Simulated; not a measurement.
# O2S2La2Cu2, PBE with spin-orbit coupling: a self-consistent calculation at fixed positions

Program: an electronic-structure code (development build), plane waves with its own PAW datasets. The cell is strained, with displaced atoms. It was generated, and needn't be a real material.

## Input

Lengths are in Å, energies in eV and positions fractional. Keys for the starting density, mixing and convergence are left out.

```yaml
crystal:
  lattice:
    - [3.870375, -0.003254, -0.068761]
    - [-0.003254, 3.862169, -0.069657]
    - [-0.146554, -0.148463, 8.47115]
  atoms:
    - { symbol: O, position: [0.303419, 0.751613, 0.014532] }
    - { symbol: O, position: [0.700493, 0.209182, 0.991045] }
    - { symbol: S, position: [0.222628, 0.222655, 0.63983] }
    - { symbol: S, position: [0.788725, 0.785859, 0.319445] }
    - { symbol: La, position: [0.243344, 0.288534, 0.14858] }
    - { symbol: La, position: [0.797569, 0.746977, 0.862276] }
    - { symbol: Cu, position: [0.270289, 0.67831, 0.510074], spin: 1, spin_axis: [-0.0173, -0.01752, 0.9997] }
    - { symbol: Cu, position: [0.755711, 0.302855, 0.47471], spin: 1, spin_axis: [-0.0173, -0.01752, 0.9997] }
kpoints:
  mp_grid: { grid: [5, 5, 2], shift: [0.5, 0.0, 0.0] }
magnetization:
  noncollinear: true
  spin_orbit: true
scf:
  occupations: { method: methfessel_paxton, width: 0.0266 }
hamiltonian:
  pseudopotentials: { kind: paw_fr }
  xc: pbe
basis:
  ecutwfc: 420
```

## Result

- Free energy: -28710.4921 eV per cell, -3588.8115 eV per atom (its zero depends on the PAW datasets)
- Energy extrapolated to zero smearing: -28710.4921 eV per cell
- Valence electrons: 84
- k-points at the start of the run: 50
- Spin: spinor wavefunctions, with every site's spin moment under 0.01 μB

Electrons near each atom are the smooth valence density's integral over a sphere (radii in Å: O 0.95, S 1.32, La 1.40, Cu 1.40). The spheres may overlap, only waves up to 11 Å⁻¹ are summed, and the values aren't ionic charges.

| Atom | Electrons |
|---|---|
| O 1 | 5.80 |
| O 2 | 5.80 |
| S 3 | 5.60 |
| S 4 | 5.50 |
| La 5 | 8.44 |
| La 6 | 8.48 |
| Cu 7 | 18.93 |
| Cu 8 | 18.88 |

Long-wave Fourier components of the smooth valence density, as the integral over the cell of the density times exp(-iG·r), in electrons:

| h k l | d, Å | Re | Im |
|---|---|---|---|
| 0 0 1 | 8.463 | -18.6 | -3.11 |
| 0 0 2 | 4.232 | 36.2 | 1.99 |
| 1 0 0 | 3.869 | -1.24 | -0.14 |
| 0 1 0 | 3.860 | -10.9 | -0.44 |
| 1 0 -1 | 3.566 | -1.61 | 0.41 |
| 0 1 -1 | 3.560 | 16.6 | 0.69 |
| 1 0 1 | 3.473 | -0.96 | 1.46 |
| 0 1 1 | 3.466 | 6.73 | 2.86 |
| 1 0 -2 | 2.906 | 14.3 | -2.48 |
| 0 1 -2 | 2.904 | -5.21 | -0.85 |
| 0 0 3 | 2.821 | -20.2 | -1.79 |
| 1 0 2 | 2.807 | -23.0 | 0.52 |
| 0 1 2 | 2.803 | -13.3 | -0.34 |
| 1 -1 0 | 2.736 | -22.3 | 4.53 |

This state isn't known to be the ground state.
